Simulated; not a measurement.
# GeCs2F6, r2SCAN: a self-consistent calculation at fixed positions

Program: an electronic-structure code (development build), plane waves with its own PAW datasets. The cell matches entry 1010286 of the Crystallography Open Database, at 0.981 times its volume per atom.

## Input

Lengths are in Å, energies in eV and positions fractional. Keys for the starting density, mixing and convergence are left out.

```yaml
crystal:
  lattice:
    - [0.0, 4.466267, 4.466267]
    - [4.466267, 0.0, 4.466267]
    - [4.466267, 4.466267, 0.0]
  atoms:
    - { symbol: Ge, position: [0.0, 0.0, 0.0] }
    - { symbol: Cs, position: [0.25, 0.25, 0.25] }
    - { symbol: Cs, position: [0.75, 0.75, 0.75] }
    - { symbol: F, position: [0.8, 0.2, 0.2] }
    - { symbol: F, position: [0.2, 0.8, 0.2] }
    - { symbol: F, position: [0.2, 0.8, 0.8] }
    - { symbol: F, position: [0.8, 0.2, 0.8] }
    - { symbol: F, position: [0.2, 0.2, 0.8] }
    - { symbol: F, position: [0.8, 0.8, 0.2] }
kpoints:
  mp_grid: { grid: [4, 4, 4], shift: [0.0, 0.0, 0.0] }
magnetization:
  spin_polarized: false
scf:
  occupations: { method: fermi_dirac, width: 0.0453 }
  lower_state_search: "off"
hamiltonian:
  pseudopotentials: { kind: paw }
  xc: r2scan
basis:
  ecutwfc: 500
```

## Result

- Free energy: -20543.0041 eV per cell, -2282.5560 eV per atom (its zero depends on the PAW datasets)
- Energy extrapolated to zero smearing: -20543.0041 eV per cell
- Valence electrons: 74
- k-points at the start of the run: 8
- Spin: not polarised

Electrons near each atom are the smooth valence density's integral over a sphere (radii in Å: Ge 1.40, Cs 1.40, F 0.96). The spheres may overlap, only waves up to 11 Å⁻¹ are summed, and the values aren't ionic charges.

| Atom | Electrons |
|---|---|
| Ge 1 | 15.58 |
| Cs 2 | 6.65 |
| Cs 3 | 6.65 |
| F 4 | 6.79 |
| F 5 | 6.79 |
| F 6 | 6.79 |
| F 7 | 6.79 |
| F 8 | 6.79 |
| F 9 | 6.79 |

Long-wave Fourier components of the smooth valence density, as its integral over the cell times exp(-iG·r), in electrons:

| h k l | d, Å | Re | Im |
|---|---|---|---|
| 0 0 1 | 5.157 | 23.8 | 0.00 |
| 0 1 0 | 5.157 | 23.8 | 0.00 |
| 1 0 0 | 5.157 | 23.8 | 0.00 |
| 1 1 1 | 5.157 | 23.8 | 0.00 |
| 0 1 1 | 4.466 | 15.8 | 0.00 |
| 1 0 1 | 4.466 | 15.8 | 0.00 |
| 1 1 0 | 4.466 | 15.8 | 0.00 |
| 1 2 1 | 3.158 | 9.25 | 0.00 |
| 2 1 1 | 3.158 | 9.25 | 0.00 |
| 0 1 -1 | 3.158 | 9.25 | 0.00 |
| 1 0 -1 | 3.158 | 9.25 | 0.00 |
| 1 1 2 | 3.158 | 9.25 | 0.00 |
| 1 -1 0 | 3.158 | 9.25 | 0.00 |
| 0 1 2 | 2.693 | 6.88 | 0.00 |

This state isn't known to be the ground state.
